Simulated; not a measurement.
# Cd4P6Cl2, r2SCAN: a self-consistent calculation at fixed positions

Program: an electronic-structure code (development build), plane waves with its own PAW datasets. The cell is strained, with displaced atoms. It was generated, and needn't be a real material.

## Input

Lengths are in Å, energies in eV and positions fractional. Keys for the starting density, mixing and convergence are left out.

```yaml
crystal:
  lattice:
    - [4.074695, 4.581477, -0.005552]
    - [4.05772, -4.566419, 0.043148]
    - [1.409499, 0.042897, -7.526612]
  atoms:
    - { symbol: Cd, position: [0.147127, 0.839211, 0.014106] }
    - { symbol: Cd, position: [0.857055, 0.211153, 0.485939] }
    - { symbol: Cd, position: [0.645659, 0.37468, 0.897897] }
    - { symbol: Cd, position: [0.357354, 0.617144, 0.408433] }
    - { symbol: P, position: [0.172017, 0.103575, 0.694146] }
    - { symbol: P, position: [0.065628, 0.176883, 0.196518] }
    - { symbol: P, position: [0.018433, 0.464595, 0.950685] }
    - { symbol: P, position: [0.44659, 0.001215, 0.437515] }
    - { symbol: P, position: [0.40752, 0.303575, 0.210839] }
    - { symbol: P, position: [0.308719, 0.366727, 0.739492] }
    - { symbol: Cl, position: [0.60588, 0.884956, 0.998318] }
    - { symbol: Cl, position: [0.917102, 0.589283, 0.506242] }
kpoints:
  mp_grid: { grid: [3, 3, 3], shift: [0.5, 0.5, 0.0] }
magnetization:
  spin_polarized: false
scf:
  occupations: { method: fermi_dirac }
  lower_state_search: "off"
hamiltonian:
  pseudopotentials: { kind: paw }
  xc: r2scan
basis:
  ecutwfc: 500
```

## Result

- Free energy: -39796.7814 eV per cell, -3316.3985 eV per atom (its zero depends on the PAW datasets)
- Energy extrapolated to zero smearing: -39796.7779 eV per cell
- Valence electrons: 124
- k-points at the start of the run: 14
- Spin: not polarised

Electrons near each atom are the smooth valence density's integral over a sphere (radii in Å: Cd 1.40, P 1.39, Cl 1.28). The spheres may overlap, only waves up to 11 Å⁻¹ are summed, and the values aren't ionic charges.

| Atom | Electrons |
|---|---|
| Cd 1 | 18.69 |
| Cd 2 | 18.83 |
| Cd 3 | 18.81 |
| Cd 4 | 18.78 |
| P 5 | 4.98 |
| P 6 | 4.60 |
| P 7 | 4.51 |
| P 8 | 4.34 |
| P 9 | 4.60 |
| P 10 | 5.11 |
| Cl 11 | 6.17 |
| Cl 12 | 6.29 |

Long-wave Fourier components of the smooth valence density, as its integral over the cell times exp(-iG·r), in electrons:

| h k l | d, Å | Re | Im |
|---|---|---|---|
| 0 0 1 | 7.533 | 0.12 | -2.14 |
| 1 0 0 | 6.027 | 1.21 | -5.83 |
| 0 1 0 | 6.017 | -11.4 | -8.89 |
| 1 0 1 | 5.071 | -15.6 | -2.82 |
| 0 1 1 | 5.025 | 19.5 | 6.68 |
| 1 -1 0 | 4.574 | -17.5 | -1.69 |
| 0 1 -1 | 4.433 | -3.67 | 14.0 |
| 1 0 -1 | 4.410 | 9.56 | -3.15 |
| 1 1 0 | 4.000 | 43.7 | -6.22 |
| 1 -1 1 | 3.928 | 21.7 | -39.7 |
| 1 -1 -1 | 3.891 | -12.6 | -42.7 |
| 1 1 1 | 3.829 | 2.64 | 1.70 |
| 0 0 2 | 3.766 | 44.7 | 26.8 |
| 1 0 2 | 3.420 | 5.27 | -10.5 |

This state isn't known to be the ground state.
